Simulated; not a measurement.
# ZnGd2Na3O6, PBE: a self-consistent calculation at fixed positions

Program: an electronic-structure code (development build), plane waves with its own PAW datasets. The cell is a known structure type with other elements put in, then strained and with its atoms displaced. It was generated, and needn't be a real material.

## Input

Lengths are in Å, energies in eV and positions fractional. Keys for the starting density, mixing and convergence are left out.

```yaml
crystal:
  lattice:
    - [2.937864, 5.006274, -0.0384]
    - [2.896442, -4.982296, 0.015282]
    - [2.021639, 0.037562, -5.517786]
  atoms:
    - { symbol: Zn, position: [0.986681, 0.976624, 0.029551] }
    - { symbol: Gd, position: [0.652954, 0.306864, 0.015858] }
    - { symbol: Gd, position: [0.305073, 0.646993, 0.028269] }
    - { symbol: Na, position: [0.490126, 0.485566, 0.499313] }
    - { symbol: Na, position: [0.830441, 0.170262, 0.477732] }
    - { symbol: Na, position: [0.205243, 0.828944, 0.506254] }
    - { symbol: O, position: [0.680392, 0.946765, 0.230746] }
    - { symbol: O, position: [0.107522, 0.382645, 0.795131] }
    - { symbol: O, position: [0.330836, 0.080874, 0.847683] }
    - { symbol: O, position: [0.886908, 0.625701, 0.19499] }
    - { symbol: O, position: [0.802713, 0.812081, 0.778759] }
    - { symbol: O, position: [0.206949, 0.229339, 0.206035] }
kpoints:
  mp_grid: { grid: [4, 4, 3], shift: [0.0, 0.5, 0.0] }
magnetization:
  spin_polarized: false
scf:
  occupations: { method: fermi_dirac }
  lower_state_search: "off"
hamiltonian:
  pseudopotentials: { kind: paw }
  xc: pbe
basis:
  ecutwfc: 420
```

## Result

- Free energy: -29839.8711 eV per cell, -2486.6559 eV per atom (its zero depends on the PAW datasets)
- Energy extrapolated to zero smearing: -29839.1133 eV per cell
- Valence electrons: 111
- k-points at the start of the run: 24
- Spin: not polarised

Electrons near each atom are the smooth valence density's integral over a sphere (radii in Å: Zn 1.40, Gd 1.40, Na 1.40, O 0.95). The spheres may overlap, only waves up to 11 Å⁻¹ are summed, and the values aren't ionic charges.

| Atom | Electrons |
|---|---|
| Zn 1 | 12.76 |
| Gd 2 | 15.98 |
| Gd 3 | 15.96 |
| Na 4 | 8.44 |
| Na 5 | 8.53 |
| Na 6 | 8.29 |
| O 7 | 5.67 |
| O 8 | 5.59 |
| O 9 | 5.68 |
| O 10 | 5.70 |
| O 11 | 5.54 |
| O 12 | 5.66 |

Long-wave Fourier components of the smooth valence density, as its integral over the cell times exp(-iG·r), in electrons:

| h k l | d, Å | Re | Im |
|---|---|---|---|
| 0 0 1 | 5.510 | 25.8 | -7.54 |
| 1 -1 0 | 4.994 | 1.74 | 1.58 |
| 1 0 0 | 4.806 | 2.22 | -1.69 |
| 0 1 0 | 4.790 | 1.20 | -2.15 |
| 1 0 1 | 4.353 | 6.22 | -1.82 |
| 0 1 1 | 4.309 | -0.70 | -1.90 |
| 1 -1 1 | 3.720 | 0.71 | -2.95 |
| 1 -1 -1 | 3.681 | -2.72 | -4.46 |
| 0 1 -1 | 3.175 | -0.93 | -0.80 |
| 1 0 -1 | 3.167 | -3.60 | -1.49 |
| 1 1 1 | 2.881 | 3.03 | 2.63 |
| 2 -1 0 | 2.849 | 9.31 | 5.45 |
| 1 -2 0 | 2.839 | 8.10 | -2.00 |
| 1 0 2 | 2.793 | -7.46 | -5.88 |

This state isn't known to be the ground state.
